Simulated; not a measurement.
# ReV, RPBE: a self-consistent calculation at fixed positions

Program: an electronic-structure code (development build), plane waves with its own PAW datasets. The cell is a known structure type with other elements put in, then strained and with its atoms displaced. It was generated, and needn't be a real material.

## Input

Lengths are in Å, energies in eV and positions fractional. Keys for the starting density, mixing and convergence are left out.

```yaml
crystal:
  lattice:
    - [3.028884, 0.07034, -0.032249]
    - [0.07034, 3.005089, -0.038406]
    - [-0.032249, -0.038406, 3.070174]
  atoms:
    - { symbol: Re, position: [0.052822, 0.963807, 0.960511] }
    - { symbol: V, position: [0.582976, 0.483502, 0.38927] }
kpoints:
  mp_grid: { grid: [6, 6, 6], shift: [0.0, 0.0, 0.5] }
magnetization:
  spin_polarized: false
scf:
  occupations: { method: cold, width: 0.0274 }
  lower_state_search: "off"
hamiltonian:
  pseudopotentials: { kind: paw }
  xc: rpbe
basis:
  ecutwfc: 420
```

## Result

- Free energy: -13798.2779 eV per cell, -6899.1389 eV per atom (its zero depends on the PAW datasets)
- Energy extrapolated to zero smearing: -13798.2779 eV per cell
- Valence electrons: 28
- k-points at the start of the run: 108
- Spin: not polarised

Electrons near each atom are the smooth valence density's integral over a sphere (radii in Å: Re 1.40, V 1.40). The spheres may overlap, only waves up to 11 Å⁻¹ are summed, and the values aren't ionic charges.

| Atom | Electrons |
|---|---|
| Re 1 | 13.91 |
| V 2 | 12.80 |

Long-wave Fourier components of the smooth valence density, as its integral over the cell times exp(-iG·r), in electrons:

| h k l | d, Å | Re | Im |
|---|---|---|---|
| 0 0 1 | 3.069 | 1.68 | -3.43 |
| 1 0 0 | 3.026 | 0.58 | 1.50 |
| 0 1 0 | 3.002 | -0.28 | 1.00 |
| 1 1 0 | 2.182 | 11.0 | -3.08 |
| 1 0 -1 | 2.177 | 6.54 | -8.70 |
| 0 1 -1 | 2.173 | 10.4 | -3.57 |
| 1 0 1 | 2.133 | 11.0 | 0.63 |
| 0 1 1 | 2.120 | 8.66 | 6.62 |
| 1 -1 0 | 2.083 | 8.89 | -6.03 |
| 1 1 -1 | 1.806 | 1.25 | 3.18 |
| 1 1 1 | 1.752 | -1.19 | -0.82 |
| 1 -1 1 | 1.726 | -1.49 | -1.32 |
| 1 -1 -1 | 1.721 | 1.10 | 2.10 |
| 0 0 2 | 1.534 | 2.80 | 4.93 |

This state isn't known to be the ground state.
